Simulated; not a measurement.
# Ba3Bi3Na3, PBE: a self-consistent calculation at fixed positions

Program: an electronic-structure code (development build), plane waves with its own PAW datasets. The cell is strained, with displaced atoms. It was generated, and needn't be a real material.

## Input

Lengths are in Å, energies in eV and positions fractional. Keys for the starting density, mixing and convergence are left out.

```yaml
crystal:
  lattice:
    - [4.373986, 7.628232, 0.100584]
    - [-4.404519, 7.64586, 0.008743]
    - [0.054425, 0.037405, 5.253436]
  atoms:
    - { symbol: Ba, position: [0.449564, 0.58998, 0.959887] }
    - { symbol: Ba, position: [0.522643, 0.991409, 0.097058] }
    - { symbol: Ba, position: [0.022869, 0.426056, 0.022545] }
    - { symbol: Bi, position: [0.034045, 0.986152, 0.953885] }
    - { symbol: Na, position: [0.194777, 0.024915, 0.51863] }
    - { symbol: Na, position: [0.96954, 0.755512, 0.477148] }
    - { symbol: Na, position: [0.705885, 0.261575, 0.482799] }
    - { symbol: Bi, position: [0.689641, 0.673041, 0.443047] }
    - { symbol: Bi, position: [0.34566, 0.31999, 0.526418] }
kpoints:
  mp_grid: { grid: [3, 3, 4], shift: [0.0, 0.0, 0.0] }
magnetization:
  spin_polarized: false
scf:
  occupations: { method: fermi_dirac }
  lower_state_search: "off"
hamiltonian:
  pseudopotentials: { kind: paw }
  xc: pbe
basis:
  ecutwfc: 420
```

## Result

- Free energy: -59502.9406 eV per cell, -6611.4378 eV per atom (its zero depends on the PAW datasets)
- Energy extrapolated to zero smearing: -59502.9330 eV per cell
- Valence electrons: 102
- k-points at the start of the run: 19
- Spin: not polarised

Electrons near each atom are the smooth valence density's integral over a sphere (radii in Å: Ba 1.40, Bi 1.40, Na 1.40). The spheres may overlap, only waves up to 11 Å⁻¹ are summed, and the values aren't ionic charges.

| Atom | Electrons |
|---|---|
| Ba 1 | 7.34 |
| Ba 2 | 7.40 |
| Ba 3 | 7.35 |
| Bi 4 | 12.90 |
| Na 5 | 8.33 |
| Na 6 | 8.27 |
| Na 7 | 8.26 |
| Bi 8 | 13.02 |
| Bi 9 | 12.96 |

Long-wave Fourier components of the smooth valence density, as the integral over the cell of the density times exp(-iG·r), in electrons:

| h k l | d, Å | Re | Im |
|---|---|---|---|
| 1 1 0 | 7.636 | -1.69 | -2.42 |
| 0 1 0 | 7.624 | 3.41 | 0.76 |
| 1 0 0 | 7.596 | 1.63 | -2.27 |
| 0 0 1 | 5.252 | -16.8 | -2.94 |
| 1 2 0 | 4.412 | 21.0 | -9.45 |
| 2 1 0 | 4.396 | 13.7 | -0.89 |
| 1 -1 0 | 4.388 | 23.9 | -14.0 |
| 1 0 1 | 4.372 | 16.5 | -2.30 |
| 1 1 1 | 4.357 | 8.71 | 2.49 |
| 0 1 -1 | 4.348 | 3.49 | 2.13 |
| 0 1 1 | 4.303 | 11.9 | 4.74 |
| 1 1 -1 | 4.299 | 11.8 | -16.5 |
| 1 0 -1 | 4.270 | -0.29 | -10.1 |
| 2 2 0 | 3.818 | 9.28 | -3.63 |

This state isn't known to be the ground state.
